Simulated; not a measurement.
# Mn2Cl4V4Fe4, r2SCAN: a self-consistent calculation at fixed positions

Program: an electronic-structure code (development build), plane waves with its own PAW datasets. The cell is a stack of two films. It was generated, and needn't be a real material.

## Input

Lengths are in Å, energies in eV and positions fractional. Keys for the starting density, mixing and convergence are left out.

```yaml
crystal:
  lattice:
    - [3.404002, -0.009197, 0.032829]
    - [-0.959627, 3.126488, 0.01971]
    - [0.241866, 0.230014, 24.864678]
  atoms:
    - { symbol: Mn, position: [0.35491, 0.181028, 0.13774] }
    - { symbol: Mn, position: [0.995665, 0.50467, 0.417246] }
    - { symbol: Cl, position: [0.705467, 0.787992, 0.06776] }
    - { symbol: Cl, position: [0.311442, 0.136421, 0.352528] }
    - { symbol: Cl, position: [0.03395, 0.512539, 0.208721] }
    - { symbol: Cl, position: [0.663259, 0.82961, 0.487666] }
    - { symbol: V, position: [0.39881, 0.230636, 0.656066] }
    - { symbol: V, position: [0.421653, 0.235741, 0.761341] }
    - { symbol: V, position: [0.400682, 0.24663, 0.864969] }
    - { symbol: V, position: [0.399181, 0.223216, 0.962145] }
    - { symbol: Fe, position: [0.893083, 0.719845, 0.610063] }
    - { symbol: Fe, position: [0.911135, 0.725701, 0.705018] }
    - { symbol: Fe, position: [0.900525, 0.721218, 0.809086] }
    - { symbol: Fe, position: [0.880974, 0.735399, 0.911975] }
kpoints:
  mp_grid: { grid: [6, 6, 1], shift: [0.0, 0.0, 0.0] }
magnetization:
  spin_polarized: false
scf:
  occupations: { method: fermi_dirac }
  lower_state_search: "off"
hamiltonian:
  pseudopotentials: { kind: paw }
  xc: r2scan
basis:
  ecutwfc: 500
```

## Result

- Free energy: -41745.4305 eV per cell, -2981.8165 eV per atom (its zero depends on the PAW datasets)
- Energy extrapolated to zero smearing: -41745.0776 eV per cell
- Valence electrons: 174
- k-points at the start of the run: 20
- Spin: not polarised

Electrons near each atom are the smooth valence density's integral over a sphere (radii in Å: Mn 1.40, Cl 1.28, V 1.40, Fe 1.40). The spheres may overlap, only waves up to 11 Å⁻¹ are summed, and the values aren't ionic charges.

| Atom | Electrons |
|---|---|
| Mn 1 | 13.84 |
| Mn 2 | 13.92 |
| Cl 3 | 6.19 |
| Cl 4 | 6.17 |
| Cl 5 | 6.14 |
| Cl 6 | 6.17 |
| V 7 | 12.44 |
| V 8 | 12.41 |
| V 9 | 12.51 |
| V 10 | 12.03 |
| Fe 11 | 15.62 |
| Fe 12 | 16.08 |
| Fe 13 | 16.06 |
| Fe 14 | 16.09 |

Long-wave Fourier components of the smooth valence density, as its integral over the cell times exp(-iG·r), in electrons:

| h k l | d, Å | Re | Im |
|---|---|---|---|
| 0 0 1 | 24.858 | 11.2 | 50.5 |
| 0 0 2 | 12.429 | -14.1 | 6.54 |
| 0 0 3 | 8.286 | -2.96 | -9.65 |
| 0 0 4 | 6.215 | -33.0 | 30.4 |
| 0 0 5 | 4.972 | 4.35 | 1.42 |
| 0 0 6 | 4.143 | -7.79 | 17.3 |
| 0 0 7 | 3.551 | -6.05 | 1.15 |
| 1 0 0 | 3.251 | 12.5 | 3.69 |
| 1 0 1 | 3.233 | -34.2 | -0.96 |
| 1 0 -1 | 3.213 | -1.59 | -14.0 |
| 1 0 2 | 3.164 | -5.51 | 13.2 |
| 1 0 -2 | 3.127 | -2.36 | -2.63 |
| 0 1 0 | 3.123 | -8.59 | 7.44 |
| 0 0 8 | 3.107 | 0.24 | -3.07 |

This state isn't known to be the ground state.
